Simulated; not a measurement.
# La2VO4, r2SCAN: a self-consistent calculation at fixed positions

Program: an electronic-structure code (development build), plane waves with its own PAW datasets. The cell is a known structure type with other elements put in, at an estimated volume. It was generated, and needn't be a real material.

## Input

Lengths are in Å, energies in eV and positions fractional. Keys for the starting density, mixing and convergence are left out.

```yaml
crystal:
  lattice:
    - [0.0, 3.825305, 0.0]
    - [3.825305, 0.0, 0.0]
    - [1.912653, 1.912653, -6.279427]
  atoms:
    - { symbol: La, position: [0.35438, 0.35438, 0.29124] }
    - { symbol: La, position: [0.64562, 0.64562, 0.70876] }
    - { symbol: V, position: [0.0, 0.0, 0.0] }
    - { symbol: O, position: [0.5, 0.0, 0.0] }
    - { symbol: O, position: [0.0, 0.5, 0.0] }
    - { symbol: O, position: [0.15778, 0.15778, 0.68444] }
    - { symbol: O, position: [0.84222, 0.84222, 0.31556] }
kpoints:
  mp_grid: { grid: [5, 5, 3], shift: [0.0, 0.0, 0.0] }
magnetization:
  spin_polarized: false
scf:
  occupations: { method: methfessel_paxton, width: 0.0102 }
  lower_state_search: "off"
hamiltonian:
  pseudopotentials: { kind: paw }
  xc: r2scan
basis:
  ecutwfc: 500
```

## Result

- Free energy: -17732.0335 eV per cell, -2533.1476 eV per atom (its zero depends on the PAW datasets)
- Energy extrapolated to zero smearing: -17732.0335 eV per cell
- Valence electrons: 59
- k-points at the start of the run: 24
- Spin: not polarised

Electrons near each atom are the smooth valence density's integral over a sphere (radii in Å: La 1.40, V 1.40, O 0.95). The spheres may overlap, only waves up to 11 Å⁻¹ are summed, and the values aren't ionic charges.

| Atom | Electrons |
|---|---|
| La 1 | 8.24 |
| La 2 | 8.24 |
| V 3 | 13.64 |
| O 4 | 5.83 |
| O 5 | 5.83 |
| O 6 | 5.72 |
| O 7 | 5.72 |

Long-wave Fourier components of the smooth valence density, as its integral over the cell times exp(-iG·r), in electrons:

| h k l | d, Å | Re | Im |
|---|---|---|---|
| 0 0 1 | 6.279 | 14.0 | 0.00 |
| 0 1 1 | 3.659 | 8.37 | 0.00 |
| 1 0 1 | 3.659 | 8.37 | 0.00 |
| 0 1 0 | 3.659 | 8.37 | 0.00 |
| 1 0 0 | 3.659 | 8.37 | 0.00 |
| 0 0 2 | 3.140 | 3.99 | 0.00 |
| 0 1 2 | 2.824 | 6.03 | 0.00 |
| 1 0 2 | 2.824 | 6.03 | 0.00 |
| 0 1 -1 | 2.824 | 6.03 | 0.00 |
| 1 0 -1 | 2.824 | 6.03 | 0.00 |
| 1 1 1 | 2.705 | 14.4 | 0.00 |
| 1 -1 0 | 2.705 | 14.4 | 0.00 |
| 1 -1 1 | 2.484 | -5.30 | 0.00 |
| 1 -1 -1 | 2.484 | -5.30 | 0.00 |

This state isn't known to be the ground state.
